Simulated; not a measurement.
# SrAs2Zn2, PBE: a self-consistent calculation at fixed positions

Program: an electronic-structure code (development build), plane waves with its own PAW datasets. The cell is a known structure type with other elements put in, at an estimated volume. It was generated, and needn't be a real material.

## Input

Lengths are in Å, energies in eV and positions fractional. Keys for the starting density, mixing and convergence are left out.

```yaml
crystal:
  lattice:
    - [0.0, 4.086096, 0.0]
    - [4.086096, 0.0, 0.0]
    - [2.043048, 2.043048, -6.724419]
  atoms:
    - { symbol: Sr, position: [0.0, 0.0, 0.0] }
    - { symbol: As, position: [0.3607, 0.3607, 0.2786] }
    - { symbol: As, position: [0.6393, 0.6393, 0.7214] }
    - { symbol: Zn, position: [0.75, 0.25, 0.5] }
    - { symbol: Zn, position: [0.25, 0.75, 0.5] }
kpoints:
  mp_grid: { grid: [5, 5, 3], shift: [0.5, 0.5, 0.0] }
magnetization:
  spin_polarized: false
scf:
  occupations: { method: methfessel_paxton, width: 0.1623 }
  lower_state_search: "off"
hamiltonian:
  pseudopotentials: { kind: paw }
  xc: pbe
basis:
  ecutwfc: 420
```

## Result

- Free energy: -19897.5032 eV per cell, -3979.5006 eV per atom (its zero depends on the PAW datasets)
- Energy extrapolated to zero smearing: -19897.5032 eV per cell
- Valence electrons: 64
- k-points at the start of the run: 24
- Spin: not polarised

Electrons near each atom are the smooth valence density's integral over a sphere (radii in Å: Sr 1.40, As 1.40, Zn 1.40). The spheres may overlap, only waves up to 11 Å⁻¹ are summed, and the values aren't ionic charges.

| Atom | Electrons |
|---|---|
| Sr 1 | 7.91 |
| As 2 | 14.19 |
| As 3 | 14.19 |
| Zn 4 | 11.34 |
| Zn 5 | 11.34 |

Long-wave Fourier components of the smooth valence density, as the integral over the cell of the density times exp(-iG·r), in electrons:

| h k l | d, Å | Re | Im |
|---|---|---|---|
| 0 0 1 | 6.724 | -18.8 | 0.00 |
| 0 1 0 | 3.910 | -9.14 | 0.00 |
| 0 1 1 | 3.910 | -9.14 | 0.00 |
| 1 0 0 | 3.910 | -9.14 | 0.00 |
| 1 0 1 | 3.910 | -9.14 | 0.00 |
| 0 0 2 | 3.362 | 2.68 | 0.00 |
| 0 1 2 | 3.020 | 22.2 | 0.00 |
| 0 1 -1 | 3.020 | 22.2 | 0.00 |
| 1 0 2 | 3.020 | 22.2 | 0.00 |
| 1 0 -1 | 3.020 | 22.2 | 0.00 |
| 1 1 1 | 2.889 | 7.57 | 0.00 |
| 1 -1 0 | 2.889 | 7.57 | 0.00 |
| 1 1 0 | 2.655 | 16.3 | 0.00 |
| 1 1 2 | 2.655 | 16.3 | 0.00 |

This state isn't known to be the ground state.
